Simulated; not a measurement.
# K2SnMnO6, RPBE: a self-consistent calculation at fixed positions

Program: an electronic-structure code (development build), plane waves with its own PAW datasets. The cell is a known structure type with other elements put in, at an estimated volume. It was generated, and needn't be a real material.

## Input

Lengths are in Å, energies in eV and positions fractional. Keys for the starting density, mixing and convergence are left out.

```yaml
crystal:
  lattice:
    - [0.0, 5.58497308, 0.0]
    - [5.58497308, 0.0, 0.0]
    - [2.79248654, 2.79248654, -4.06239565]
  atoms:
    - { symbol: K, position: [0.258, 0.758, 0.484] }
    - { symbol: K, position: [0.758, 0.258, 0.484] }
    - { symbol: Sn, position: [0.001, 0.001, 0.998] }
    - { symbol: Mn, position: [0.496, 0.496, 0.008] }
    - { symbol: O, position: [0.767, 0.767, 0.466] }
    - { symbol: O, position: [0.232, 0.232, 0.536] }
    - { symbol: O, position: [0.263, 0.263, 0.956] }
    - { symbol: O, position: [0.263, 0.781, 0.956] }
    - { symbol: O, position: [0.781, 0.781, 0.956] }
    - { symbol: O, position: [0.781, 0.263, 0.956] }
kpoints:
  mp_grid: { grid: [4, 4, 5], shift: [0.5, 0.5, 0.0] }
magnetization:
  spin_polarized: false
scf:
  occupations: { method: gaussian, width: 0.1841 }
  lower_state_search: "off"
hamiltonian:
  pseudopotentials: { kind: paw }
  xc: rpbe
basis:
  ecutwfc: 420
```

## Result

- Free energy: -16429.1727 eV per cell, -1642.9173 eV per atom (its zero depends on the PAW datasets)
- Energy extrapolated to zero smearing: -16429.0838 eV per cell
- Valence electrons: 83
- k-points at the start of the run: 26
- Spin: not polarised

Electrons near each atom are the smooth valence density's integral over a sphere (radii in Å: K 1.40, Sn 1.40, Mn 1.40, O 0.95). The spheres may overlap, only waves up to 11 Å⁻¹ are summed, and the values aren't ionic charges.

| Atom | Electrons |
|---|---|
| K 1 | 7.93 |
| K 2 | 7.93 |
| Sn 3 | 13.89 |
| Mn 4 | 14.37 |
| O 5 | 5.65 |
| O 6 | 5.64 |
| O 7 | 5.64 |
| O 8 | 5.64 |
| O 9 | 5.64 |
| O 10 | 5.64 |

Long-wave Fourier components of the smooth valence density, as its integral over the cell times exp(-iG·r), in electrons:

| h k l | d, Å | Re | Im |
|---|---|---|---|
| 0 1 0 | 4.603 | 0.60 | -0.50 |
| 0 1 1 | 4.603 | 0.60 | 0.50 |
| 1 0 0 | 4.603 | 0.60 | -0.50 |
| 1 0 1 | 4.603 | 0.60 | 0.50 |
| 0 0 1 | 4.062 | 18.8 | 3.96 |
| 1 1 1 | 3.949 | 19.2 | 0.00 |
| 1 -1 0 | 3.949 | 19.2 | 0.00 |
| 1 1 0 | 2.832 | 18.6 | -0.60 |
| 1 1 2 | 2.832 | 18.6 | 0.60 |
| 1 -1 1 | 2.832 | 18.6 | 0.60 |
| 1 -1 -1 | 2.832 | 18.6 | -0.60 |
| 0 2 1 | 2.792 | 18.4 | 0.00 |
| 2 0 1 | 2.792 | 18.4 | 0.00 |
| 0 1 2 | 2.437 | -3.82 | 1.19 |

This state isn't known to be the ground state.
